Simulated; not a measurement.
# Ge2TbAu2, LDA: a self-consistent calculation at fixed positions

Program: an electronic-structure code (development build), plane waves with its own PAW datasets. The cell is a known structure type with other elements put in, at an estimated volume. It was generated, and needn't be a real material.

## Input

Lengths are in Å, energies in eV and positions fractional. Keys for the starting density, mixing and convergence are left out.

```yaml
crystal:
  lattice:
    - [0.0, 4.393784, 0.0]
    - [4.393784, 0.0, 0.0]
    - [2.196892, 2.196892, -5.064192]
  atoms:
    - { symbol: Ge, position: [0.375, 0.375, 0.25] }
    - { symbol: Ge, position: [0.625, 0.625, 0.75] }
    - { symbol: Tb, position: [0.0, 0.0, 0.0] }
    - { symbol: Au, position: [0.75, 0.25, 0.5] }
    - { symbol: Au, position: [0.25, 0.75, 0.5] }
kpoints:
  mp_grid: { grid: [5, 5, 4], shift: [0.5, 0.5, 0.0] }
magnetization:
  spin_polarized: false
scf:
  occupations: { method: fermi_dirac }
  lower_state_search: "off"
hamiltonian:
  pseudopotentials: { kind: paw }
  xc: lda
basis:
  ecutwfc: 420
```

## Result

- Free energy: -43893.1160 eV per cell, -8778.6232 eV per atom (its zero depends on the PAW datasets)
- Energy extrapolated to zero smearing: -43892.6808 eV per cell
- Valence electrons: 85
- k-points at the start of the run: 33
- Spin: not polarised

Electrons near each atom are the smooth valence density's integral over a sphere (radii in Å: Ge 1.40, Tb 1.40, Au 1.40). The spheres may overlap, only waves up to 11 Å⁻¹ are summed, and the values aren't ionic charges.

| Atom | Electrons |
|---|---|
| Ge 1 | 13.22 |
| Ge 2 | 13.22 |
| Tb 3 | 16.83 |
| Au 4 | 18.07 |
| Au 5 | 18.07 |

Long-wave Fourier components of the smooth valence density, as its integral over the cell times exp(-iG·r), in electrons:

| h k l | d, Å | Re | Im |
|---|---|---|---|
| 0 0 1 | 5.064 | -16.2 | 0.00 |
| 0 1 0 | 4.031 | -1.75 | 0.00 |
| 0 1 1 | 4.031 | -1.75 | 0.00 |
| 1 0 0 | 4.031 | -1.75 | 0.00 |
| 1 0 1 | 4.031 | -1.75 | 0.00 |
| 1 1 1 | 3.107 | 7.50 | 0.00 |
| 1 -1 0 | 3.107 | 7.50 | 0.00 |
| 0 1 2 | 2.677 | 23.3 | 0.00 |
| 0 1 -1 | 2.677 | 23.3 | 0.00 |
| 1 0 2 | 2.677 | 23.3 | 0.00 |
| 1 0 -1 | 2.677 | 23.3 | 0.00 |
| 1 1 0 | 2.648 | 31.2 | 0.00 |
| 1 1 2 | 2.648 | 31.2 | 0.00 |
| 1 -1 1 | 2.648 | 31.2 | 0.00 |

This state isn't known to be the ground state.
